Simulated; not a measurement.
# F6NiPd, PBE: a self-consistent calculation at fixed positions

Program: an electronic-structure code (development build), plane waves with its own PAW datasets. The cell is a known structure type with other elements put in, then strained and with its atoms displaced. It was generated, and needn't be a real material.

## Input

Lengths are in Å, energies in eV and positions fractional. Keys for the starting density, mixing and convergence are left out.

```yaml
crystal:
  lattice:
    - [4.925826, 0.001173, 0.002824]
    - [-2.461898, 4.264759, -0.002928]
    - [-2.459908, 1.419543, 4.652117]
  atoms:
    - { symbol: F, position: [0.220416, 0.076923, 0.748718] }
    - { symbol: F, position: [0.947794, 0.419924, 0.757194] }
    - { symbol: F, position: [0.611346, 0.795578, 0.699977] }
    - { symbol: F, position: [0.770083, 0.881348, 0.278993] }
    - { symbol: F, position: [0.105857, 0.622129, 0.209146] }
    - { symbol: F, position: [0.31551, 0.202724, 0.264607] }
    - { symbol: Ni, position: [0.527329, 0.498136, 0.538072] }
    - { symbol: Pd, position: [0.946802, 0.958957, 0.977708] }
kpoints:
  mp_grid: { grid: [5, 5, 4], shift: [0.5, 0.5, 0.0] }
magnetization:
  spin_polarized: false
scf:
  occupations: { method: fermi_dirac }
  lower_state_search: "off"
hamiltonian:
  pseudopotentials: { kind: paw }
  xc: pbe
basis:
  ecutwfc: 420
```

## Result

- Free energy: -17655.5532 eV per cell, -2206.9442 eV per atom (its zero depends on the PAW datasets)
- Energy extrapolated to zero smearing: -17655.4450 eV per cell
- Valence electrons: 78
- k-points at the start of the run: 51
- Spin: not polarised

Electrons near each atom are the smooth valence density's integral over a sphere (radii in Å: F 0.96, Ni 1.38, Pd 1.40). The spheres may overlap, only waves up to 11 Å⁻¹ are summed, and the values aren't ionic charges.

| Atom | Electrons |
|---|---|
| F 1 | 6.67 |
| F 2 | 6.65 |
| F 3 | 6.81 |
| F 4 | 6.66 |
| F 5 | 6.69 |
| F 6 | 6.65 |
| Ni 7 | 17.66 |
| Pd 8 | 18.05 |

Long-wave Fourier components of the smooth valence density, as its integral over the cell times exp(-iG·r), in electrons:

| h k l | d, Å | Re | Im |
|---|---|---|---|
| 0 0 1 | 4.654 | -2.62 | 5.60 |
| 1 0 0 | 4.081 | 3.56 | 3.54 |
| 0 1 0 | 4.080 | 1.87 | 5.87 |
| 1 -1 -1 | 4.077 | -2.94 | -0.57 |
| 1 -1 0 | 3.642 | 30.3 | -0.53 |
| 1 0 -1 | 3.639 | 32.7 | 1.34 |
| 0 1 1 | 3.639 | 25.5 | 0.45 |
| 1 0 1 | 2.703 | 20.9 | -2.94 |
| 0 1 -1 | 2.702 | 18.1 | 3.73 |
| 1 -1 -2 | 2.699 | 17.7 | -1.28 |
| 1 1 0 | 2.463 | 3.05 | 1.76 |
| 2 -1 -1 | 2.463 | 11.5 | 3.11 |
| 1 -2 -1 | 2.462 | 8.01 | -2.59 |
| 1 -1 1 | 2.338 | -6.52 | 2.81 |

This state isn't known to be the ground state.
